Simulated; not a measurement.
# Y4Ag4S8, r2SCAN: a self-consistent calculation at fixed positions

Program: an electronic-structure code (development build), plane waves with its own PAW datasets. The cell is a known structure type with other elements put in, at an estimated volume. It was generated, and needn't be a real material.

## Input

Lengths are in Å, energies in eV and positions fractional. Keys for the starting density, mixing and convergence are left out.

```yaml
crystal:
  lattice:
    - [6.63328, 0.0, 0.0]
    - [0.0, 7.308727, 0.0]
    - [-1.049254, 0.0, 6.868103]
  atoms:
    - { symbol: "Y", position: [0.80755, 0.05263, 0.19761] }
    - { symbol: "Y", position: [0.19245, 0.55263, 0.30239] }
    - { symbol: "Y", position: [0.19245, 0.94737, 0.80239] }
    - { symbol: "Y", position: [0.80755, 0.44737, 0.69761] }
    - { symbol: Ag, position: [0.4135, 0.1558, 0.4372] }
    - { symbol: Ag, position: [0.5865, 0.6558, 0.0628] }
    - { symbol: Ag, position: [0.5865, 0.8442, 0.5628] }
    - { symbol: Ag, position: [0.4135, 0.3442, 0.9372] }
    - { symbol: S, position: [0.4116, 0.6161, 0.7196] }
    - { symbol: S, position: [0.5884, 0.1161, 0.7804] }
    - { symbol: S, position: [0.5884, 0.3839, 0.2804] }
    - { symbol: S, position: [0.4116, 0.8839, 0.2196] }
    - { symbol: S, position: [0.0832, 0.2279, 0.5008] }
    - { symbol: S, position: [0.9168, 0.7279, 0.9992] }
    - { symbol: S, position: [0.9168, 0.7721, 0.4992] }
    - { symbol: S, position: [0.0832, 0.2721, 0.0008] }
kpoints:
  mp_grid: { grid: [3, 3, 3], shift: [0.0, 0.0, 0.5] }
magnetization:
  spin_polarized: false
scf:
  occupations: { method: fermi_dirac }
  lower_state_search: "off"
hamiltonian:
  pseudopotentials: { kind: paw }
  xc: r2scan
basis:
  ecutwfc: 500
```

## Result

- Free energy: -53123.5603 eV per cell, -3320.2225 eV per atom (its zero depends on the PAW datasets)
- Energy extrapolated to zero smearing: -53123.5603 eV per cell
- Valence electrons: 168
- k-points at the start of the run: 10
- Spin: not polarised

Electrons near each atom are the smooth valence density's integral over a sphere (radii in Å: Y 1.40, Ag 1.40, S 1.32). The spheres may overlap, only waves up to 11 Å⁻¹ are summed, and the values aren't ionic charges.

| Atom | Electrons |
|---|---|
| Y 1 | 8.65 |
| Y 2 | 8.65 |
| Y 3 | 8.65 |
| Y 4 | 8.65 |
| Ag 5 | 18.37 |
| Ag 6 | 18.37 |
| Ag 7 | 18.37 |
| Ag 8 | 18.37 |
| S 9 | 5.51 |
| S 10 | 5.51 |
| S 11 | 5.51 |
| S 12 | 5.51 |
| S 13 | 5.47 |
| S 14 | 5.47 |
| S 15 | 5.47 |
| S 16 | 5.47 |

Long-wave Fourier components of the smooth valence density, as its integral over the cell times exp(-iG·r), in electrons:

| h k l | d, Å | Re | Im |
|---|---|---|---|
| 1 0 0 | 6.557 | -46.0 | 0.00 |
| 0 1 1 | 5.005 | -23.6 | 0.00 |
| 0 1 -1 | 5.005 | -23.6 | 0.00 |
| 1 1 0 | 4.881 | -20.8 | 0.00 |
| 1 -1 0 | 4.881 | 20.8 | 0.00 |
| 1 1 -1 | 4.208 | 15.4 | 0.00 |
| 1 -1 -1 | 4.208 | 15.4 | 0.00 |
| 1 1 1 | 3.783 | 34.3 | 0.00 |
| 1 -1 1 | 3.783 | 34.3 | 0.00 |
| 0 2 0 | 3.654 | -13.9 | 0.00 |
| 0 0 2 | 3.434 | 21.0 | 0.00 |
| 2 0 0 | 3.279 | 19.6 | 0.00 |
| 1 0 -2 | 3.251 | -48.2 | 0.00 |
| 0 2 1 | 3.226 | -20.2 | 0.00 |

This state isn't known to be the ground state.
